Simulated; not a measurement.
# Cu4La4Mg2, PBE: a self-consistent calculation at fixed positions

Program: an electronic-structure code (development build), plane waves with its own PAW datasets. The cell is a crystal's, with a point defect. It was generated, and needn't be a real material.

## Input

Lengths are in Å, energies in eV and positions fractional. Keys for the starting density, mixing and convergence are left out.

```yaml
crystal:
  lattice:
    - [7.517874, 0.057194, -0.19337]
    - [0.057194, 8.393592, 0.083295]
    - [-0.09675, 0.041675, 3.999331]
  atoms:
    - { symbol: Cu, position: [0.389244, 0.878685, 0.010226] }
    - { symbol: Cu, position: [0.124861, 0.40657, 0.993541] }
    - { symbol: Cu, position: [0.620729, 0.125939, 0.051437] }
    - { symbol: Cu, position: [0.889524, 0.633425, 0.034662] }
    - { symbol: La, position: [0.181197, 0.682116, 0.506592] }
    - { symbol: La, position: [0.321013, 0.153893, 0.5204] }
    - { symbol: La, position: [0.831029, 0.335694, 0.52208] }
    - { symbol: Mg, position: [0.668256, 0.801251, 0.481604] }
    - { symbol: Mg, position: [0.000932, 0.98212, 0.041362] }
    - { symbol: La, position: [0.510518, 0.516221, 0.005231] }
kpoints:
  mp_grid: { grid: [3, 2, 5], shift: [0.0, 0.5, 0.0] }
magnetization:
  spin_polarized: false
scf:
  occupations: { method: fermi_dirac }
  lower_state_search: "off"
hamiltonian:
  pseudopotentials: { kind: paw }
  xc: pbe
basis:
  ecutwfc: 420
```

## Result

- Free energy: -55349.3273 eV per cell, -5534.9327 eV per atom (its zero depends on the PAW datasets)
- Energy extrapolated to zero smearing: -55349.1653 eV per cell
- Valence electrons: 140
- k-points at the start of the run: 15
- Spin: not polarised

Electrons near each atom are the smooth valence density's integral over a sphere (radii in Å: Cu 1.40, La 1.40, Mg 1.40). The spheres may overlap, only waves up to 11 Å⁻¹ are summed, and the values aren't ionic charges.

| Atom | Electrons |
|---|---|
| Cu 1 | 18.43 |
| Cu 2 | 18.47 |
| Cu 3 | 18.35 |
| Cu 4 | 18.45 |
| La 5 | 8.29 |
| La 6 | 8.21 |
| La 7 | 8.25 |
| Mg 8 | 8.81 |
| Mg 9 | 8.83 |
| La 10 | 8.32 |

Long-wave Fourier components of the smooth valence density, as its integral over the cell times exp(-iG·r), in electrons:

| h k l | d, Å | Re | Im |
|---|---|---|---|
| 0 1 0 | 8.392 | -1.90 | 6.76 |
| 1 0 0 | 7.510 | -0.39 | -0.29 |
| 1 1 0 | 5.639 | -27.5 | 1.87 |
| 1 -1 0 | 5.555 | -28.3 | -1.11 |
| 0 2 0 | 4.196 | 3.40 | -0.86 |
| 0 0 1 | 3.995 | 51.7 | -10.4 |
| 2 0 0 | 3.755 | 5.90 | -3.22 |
| 1 2 0 | 3.687 | 31.1 | -7.45 |
| 1 -2 0 | 3.639 | -19.0 | -9.22 |
| 0 1 1 | 3.637 | 2.22 | -3.64 |
| 1 0 -1 | 3.603 | -2.81 | -3.58 |
| 0 1 -1 | 3.578 | -1.90 | 5.59 |
| 1 0 1 | 3.456 | 10.1 | -1.72 |
| 2 1 0 | 3.447 | -22.0 | 5.84 |

This state isn't known to be the ground state.
